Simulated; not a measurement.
# Bi2IPt4Ag, HSE06: a self-consistent calculation at fixed positions

Program: an electronic-structure code (development build), plane waves with its own PAW datasets. The cell is a known structure type with other elements put in, at an estimated volume. It was generated, and needn't be a real material.

## Input

Lengths are in Å, energies in eV and positions fractional. Keys for the starting density, mixing and convergence are left out.

```yaml
crystal:
  lattice:
    - [4.074098, 0.0, 0.0]
    - [0.0, 4.074098, 0.0]
    - [0.0, 0.0, 10.043992]
  atoms:
    - { symbol: Bi, position: [0.5, 0.5, 0.7428] }
    - { symbol: Bi, position: [0.5, 0.5, 0.2572] }
    - { symbol: I, position: [0.0, 0.0, 0.5] }
    - { symbol: Pt, position: [0.5, 0.0, 0.86] }
    - { symbol: Pt, position: [0.0, 0.5, 0.86] }
    - { symbol: Pt, position: [0.5, 0.0, 0.14] }
    - { symbol: Pt, position: [0.0, 0.5, 0.14] }
    - { symbol: Ag, position: [0.0, 0.0, 0.0] }
kpoints:
  mp_grid: { grid: [3, 3, 1], shift: [0, 0, 0] }
magnetization:
  spin_polarized: false
scf:
  occupations: { method: fermi_dirac, width: 0.0481 }
hamiltonian:
  pseudopotentials: { kind: paw }
  xc: hse06
basis:
  ecutwfc: 420
```

## Result

The hybrid ran on the mesh above. Its free energy and density were then corrected to a 5×5×2 mesh, by adding the change that a PBE run showed between the two meshes.

- Free energy: -90004.4718 eV per cell, -11250.5590 eV per atom (its zero depends on the PAW datasets)
- Valence electrons: 138
- k-points at the start of the run: 3
- Spin: not polarised

Electrons near each atom are the smooth valence density's integral over a sphere (radii in Å: Bi 1.40, I 1.40, Pt 1.40, Ag 1.40). The spheres may overlap, only waves up to 11 Å⁻¹ are summed, and the values aren't ionic charges.

| Atom | Electrons |
|---|---|
| Bi 1 | 13.65 |
| Bi 2 | 13.65 |
| I 3 | 15.10 |
| Pt 4 | 17.63 |
| Pt 5 | 17.63 |
| Pt 6 | 17.63 |
| Pt 7 | 17.63 |
| Ag 8 | 19.14 |

Long-wave Fourier components of the smooth valence density, as its integral over the cell times exp(-iG·r), in electrons:

| h k l | d, Å | Re | Im |
|---|---|---|---|
| 0 0 1 | 10.044 | 44.4 | 0.00 |
| 0 0 2 | 5.022 | -3.98 | 0.00 |
| 0 1 0 | 4.074 | 7.29 | 0.00 |
| 1 0 0 | 4.074 | 7.29 | 0.00 |
| 0 1 1 | 3.775 | 3.28 | 0.00 |
| 0 1 -1 | 3.775 | 3.28 | 0.00 |
| 1 0 1 | 3.775 | 3.28 | 0.00 |
| 1 0 -1 | 3.775 | 3.28 | 0.00 |
| 0 0 3 | 3.348 | -37.1 | 0.00 |
| 0 1 2 | 3.164 | 40.2 | 0.00 |
| 0 1 -2 | 3.164 | 40.2 | 0.00 |
| 1 0 2 | 3.164 | 40.2 | 0.00 |
| 1 0 -2 | 3.164 | 40.2 | 0.00 |
| 1 1 0 | 2.881 | -4.88 | 0.00 |

This state isn't known to be the ground state.
